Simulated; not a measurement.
# Ag2Se4Ni10, PBE: a self-consistent calculation at fixed positions

Program: an electronic-structure code (development build), plane waves with its own PAW datasets. The cell is disordered. It was generated, and needn't be a real material.

## Input

Lengths are in Å, energies in eV and positions fractional. Keys for the starting density, mixing and convergence are left out.

```yaml
crystal:
  lattice:
    - [6.358437, 0.174911, 0.296766]
    - [1.395006, 7.073343, -0.905831]
    - [0.711081, -0.516657, 6.561306]
  atoms:
    - { symbol: Ag, position: [0.644223, 0.464567, 0.718012] }
    - { symbol: Ag, position: [0.743669, 0.397372, 0.26686] }
    - { symbol: Se, position: [0.927922, 0.691834, 0.642709] }
    - { symbol: Se, position: [0.713624, 0.877551, 0.408832] }
    - { symbol: Se, position: [0.032808, 0.908184, 0.957864] }
    - { symbol: Se, position: [0.340509, 0.601787, 0.489511] }
    - { symbol: Ni, position: [0.342049, 0.326541, 0.950778] }
    - { symbol: Ni, position: [0.278122, 0.868729, 0.237919] }
    - { symbol: Ni, position: [0.941376, 0.132827, 0.477754] }
    - { symbol: Ni, position: [0.062123, 0.600095, 0.23773] }
    - { symbol: Ni, position: [0.51786, 0.115962, 0.193992] }
    - { symbol: Ni, position: [0.702027, 0.752259, 0.020276] }
    - { symbol: Ni, position: [0.349157, 0.944624, 0.680189] }
    - { symbol: Ni, position: [0.273947, 0.277093, 0.563725] }
    - { symbol: Ni, position: [0.694818, 0.043717, 0.794541] }
    - { symbol: Ni, position: [0.977489, 0.248653, 0.86733] }
kpoints:
  mp_grid: { grid: [3, 3, 3], shift: [0.5, 0.0, 0.5] }
magnetization:
  spin_polarized: false
scf:
  occupations: { method: fermi_dirac }
  lower_state_search: "off"
hamiltonian:
  pseudopotentials: { kind: paw }
  xc: pbe
basis:
  ecutwfc: 420
```

## Result

- Free energy: -95445.5388 eV per cell, -5965.3462 eV per atom (its zero depends on the PAW datasets)
- Energy extrapolated to zero smearing: -95445.0970 eV per cell
- Valence electrons: 282
- k-points at the start of the run: 14
- Spin: not polarised

Electrons near each atom are the smooth valence density's integral over a sphere (radii in Å: Ag 1.40, Se 1.40, Ni 1.38). The spheres may overlap, only waves up to 11 Å⁻¹ are summed, and the values aren't ionic charges.

| Atom | Electrons |
|---|---|
| Ag 1 | 18.00 |
| Ag 2 | 17.97 |
| Se 3 | 15.06 |
| Se 4 | 15.01 |
| Se 5 | 14.93 |
| Se 6 | 14.98 |
| Ni 7 | 17.20 |
| Ni 8 | 17.22 |
| Ni 9 | 17.25 |
| Ni 10 | 17.32 |
| Ni 11 | 17.28 |
| Ni 12 | 17.31 |
| Ni 13 | 17.30 |
| Ni 14 | 17.25 |
| Ni 15 | 17.45 |
| Ni 16 | 17.29 |

Long-wave Fourier components of the smooth valence density, as its integral over the cell times exp(-iG·r), in electrons:

| h k l | d, Å | Re | Im |
|---|---|---|---|
| 0 1 0 | 6.928 | 18.6 | -5.77 |
| 0 0 1 | 6.386 | -9.12 | 7.73 |
| 1 0 0 | 6.100 | 0.77 | 10.7 |
| 0 1 -1 | 5.309 | -12.7 | -9.49 |
| 1 1 0 | 5.268 | -9.92 | 8.55 |
| 1 0 1 | 4.922 | -5.43 | 13.1 |
| 0 1 1 | 4.255 | 27.7 | 4.12 |
| 1 -1 0 | 4.104 | 0.35 | -7.92 |
| 1 1 1 | 4.071 | -3.63 | 7.07 |
| 1 1 -1 | 4.056 | -19.0 | 6.88 |
| 1 0 -1 | 4.032 | 4.93 | 9.01 |
| 1 -1 1 | 3.956 | -5.12 | 23.8 |
| 0 2 0 | 3.464 | -7.70 | 13.1 |
| 1 2 0 | 3.393 | -14.1 | -9.43 |

This state isn't known to be the ground state.
